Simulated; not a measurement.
# Bi2Br2Te4Al2PtLi, a composed functional: a self-consistent calculation at fixed positions

Program: an electronic-structure code (development build), plane waves with its own PAW datasets. The cell is a stack of two films. It was generated, and needn't be a real material.

## Input

Lengths are in Å, energies in eV and positions fractional. Keys for the starting density, mixing and convergence are left out.

```yaml
crystal:
  lattice:
    - [4.340127, 0.067024, -0.004519]
    - [-2.112019, 3.638526, 0.112954]
    - [-0.021131, 0.597643, 20.482043]
  atoms:
    - { symbol: Bi, position: [0.131682, 0.870392, 0.042091] }
    - { symbol: Bi, position: [0.803087, 0.228288, 0.449069] }
    - { symbol: Br, position: [0.439098, 0.537483, 0.247337] }
    - { symbol: Br, position: [0.126053, 0.870121, 0.651339] }
    - { symbol: Te, position: [0.815187, 0.229465, 0.132648] }
    - { symbol: Te, position: [0.477415, 0.522923, 0.538463] }
    - { symbol: Te, position: [0.144092, 0.870014, 0.360115] }
    - { symbol: Te, position: [0.803037, 0.217336, 0.762568] }
    - { symbol: Al, position: [0.409683, 0.500283, 0.845709] }
    - { symbol: Al, position: [0.068336, 0.805021, 0.929054] }
    - { symbol: Pt, position: [0.708735, 0.153786, 0.892592] }
    - { symbol: Li, position: [0.40355, 0.49608, 0.972398] }
kpoints:
  mp_grid: { grid: [5, 5, 1], shift: [0.5, 0.5, 0.5] }
magnetization:
  spin_polarized: false
scf:
  occupations: { method: fermi_dirac, width: 0.0267 }
  lower_state_search: "off"
hamiltonian:
  pseudopotentials: { kind: paw }
  xc: { exchange: { slater: 0.23, pbe: 0.77 }, correlation: pbesol }
basis:
  ecutwfc: 420
```

## Result

- Free energy: -71643.3502 eV per cell, -5970.2792 eV per atom (its zero depends on the PAW datasets)
- Energy extrapolated to zero smearing: -71643.3396 eV per cell
- Valence electrons: 135
- k-points at the start of the run: 13
- Spin: not polarised

Electrons near each atom are the smooth valence density's integral over a sphere (radii in Å: Bi 1.40, Br 1.40, Te 1.40, Al 1.40, Pt 1.40, Li 1.40). The spheres may overlap, only waves up to 11 Å⁻¹ are summed, and the values aren't ionic charges.

| Atom | Electrons |
|---|---|
| Bi 1 | 13.02 |
| Bi 2 | 12.77 |
| Br 3 | 5.90 |
| Br 4 | 5.92 |
| Te 5 | 13.91 |
| Te 6 | 13.98 |
| Te 7 | 14.00 |
| Te 8 | 13.98 |
| Al 9 | 2.07 |
| Al 10 | 2.54 |
| Pt 11 | 17.18 |
| Li 12 | 3.04 |

Long-wave Fourier components of the smooth valence density, as its integral over the cell times exp(-iG·r), in electrons:

| h k l | d, Å | Re | Im |
|---|---|---|---|
| 0 0 1 | 20.455 | 3.85 | 1.16 |
| 0 0 2 | 10.227 | 16.0 | 12.2 |
| 0 0 3 | 6.818 | -12.1 | -13.2 |
| 0 0 4 | 5.114 | -8.21 | -3.81 |
| 0 0 5 | 4.091 | -11.5 | 12.1 |
| 1 0 0 | 3.786 | 7.80 | 18.4 |
| 1 0 1 | 3.741 | -7.15 | 1.72 |
| 1 0 -1 | 3.705 | 21.5 | 15.6 |
| 1 -1 0 | 3.683 | -25.6 | 1.60 |
| 0 1 0 | 3.666 | 11.6 | -20.3 |
| 0 1 1 | 3.646 | 25.6 | -8.02 |
| 1 -1 -1 | 3.646 | -6.82 | 6.62 |
| 1 -1 1 | 3.605 | -24.8 | -4.52 |
| 1 0 2 | 3.583 | -11.7 | -5.59 |

This state isn't known to be the ground state.
